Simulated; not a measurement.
# C6Sc2Al6, r2SCAN: a self-consistent calculation at fixed positions

Program: an electronic-structure code (development build), plane waves with its own PAW datasets. The cell is a slab in vacuum. It was generated, and needn't be a real material.

## Input

Lengths are in Å, energies in eV and positions fractional. Keys for the starting density, mixing and convergence are left out.

```yaml
crystal:
  lattice:
    - [3.297895, 0.0, 0.0]
    - [0.016718, 16.702039, 0.0]
    - [0.0, 0.0, 18.89550624]
  atoms:
    - { symbol: C, position: [0.44412, 0.239657, 0.49123894] }
    - { symbol: C, position: [0.875902, 0.754466, 0.55015759] }
    - { symbol: C, position: [0.407163, 0.584835, 0.49106497] }
    - { symbol: C, position: [0.914046, 0.07886, 0.54714721] }
    - { symbol: C, position: [0.426775, 0.918504, 0.49288738] }
    - { symbol: C, position: [0.971632, 0.416278, 0.54408148] }
    - { symbol: Sc, position: [0.918527, 0.995631, 0.45346776] }
    - { symbol: Sc, position: [0.924203, 0.492416, 0.44984241] }
    - { symbol: Al, position: [0.39365, 0.135967, 0.48831797] }
    - { symbol: Al, position: [0.942569, 0.629127, 0.54279679] }
    - { symbol: Al, position: [0.410282, 0.370614, 0.49904378] }
    - { symbol: Al, position: [0.904552, 0.878262, 0.54717155] }
    - { symbol: Al, position: [0.416012, 0.757848, 0.49241109] }
    - { symbol: Al, position: [0.913012, 0.258516, 0.5496661] }
kpoints:
  mp_grid: { grid: [6, 1, 1], shift: [0.5, 0.0, 0.0] }
magnetization:
  spin_polarized: false
scf:
  occupations: { method: fermi_dirac, width: 0.0311 }
  lower_state_search: "off"
hamiltonian:
  pseudopotentials: { kind: paw }
  xc: r2scan
efield:
  axis: 3
  dipole_correction: true
  amplitude: 0.031
basis:
  ecutwfc: 500
```

## Result

- Free energy: -9019.6609 eV per cell, -644.2615 eV per atom (its zero depends on the PAW datasets)
- Energy extrapolated to zero smearing: -9019.6496 eV per cell
- Valence electrons: 64
- k-points at the start of the run: 3
- Spin: not polarised

Electrons near each atom are the smooth valence density's integral over a sphere (radii in Å: C 1.06, Sc 1.40, Al 1.40). The spheres may overlap, only waves up to 11 Å⁻¹ are summed, and the values aren't ionic charges.

| Atom | Electrons |
|---|---|
| C 1 | 3.96 |
| C 2 | 3.83 |
| C 3 | 3.63 |
| C 4 | 3.37 |
| C 5 | 3.74 |
| C 6 | 3.63 |
| Sc 7 | 9.78 |
| Sc 8 | 9.64 |
| Al 9 | 2.73 |
| Al 10 | 2.33 |
| Al 11 | 2.69 |
| Al 12 | 2.40 |
| Al 13 | 2.38 |
| Al 14 | 2.30 |

Long-wave Fourier components of the smooth valence density, as its integral over the cell times exp(-iG·r), in electrons:

| h k l | d, Å | Re | Im |
|---|---|---|---|
| 0 0 1 | 18.895 | -60.7 | -1.39 |
| 0 1 0 | 16.702 | 0.47 | -0.33 |
| 0 1 1 | 12.514 | -0.98 | 0.62 |
| 0 1 -1 | 12.514 | 0.01 | 0.10 |
| 0 0 2 | 9.448 | 51.9 | 2.78 |
| 0 2 0 | 8.351 | 14.8 | 1.74 |
| 0 1 2 | 8.223 | 1.40 | -0.87 |
| 0 1 -2 | 8.223 | -0.35 | -0.02 |
| 0 2 1 | 7.638 | -13.9 | -7.82 |
| 0 2 -1 | 7.638 | -14.0 | 4.55 |
| 0 0 3 | 6.298 | -39.6 | -4.17 |
| 0 2 2 | 6.257 | 11.6 | 12.6 |
| 0 2 -2 | 6.257 | 11.8 | -9.93 |
| 0 1 3 | 5.893 | -1.68 | 0.99 |

This state isn't known to be the ground state.
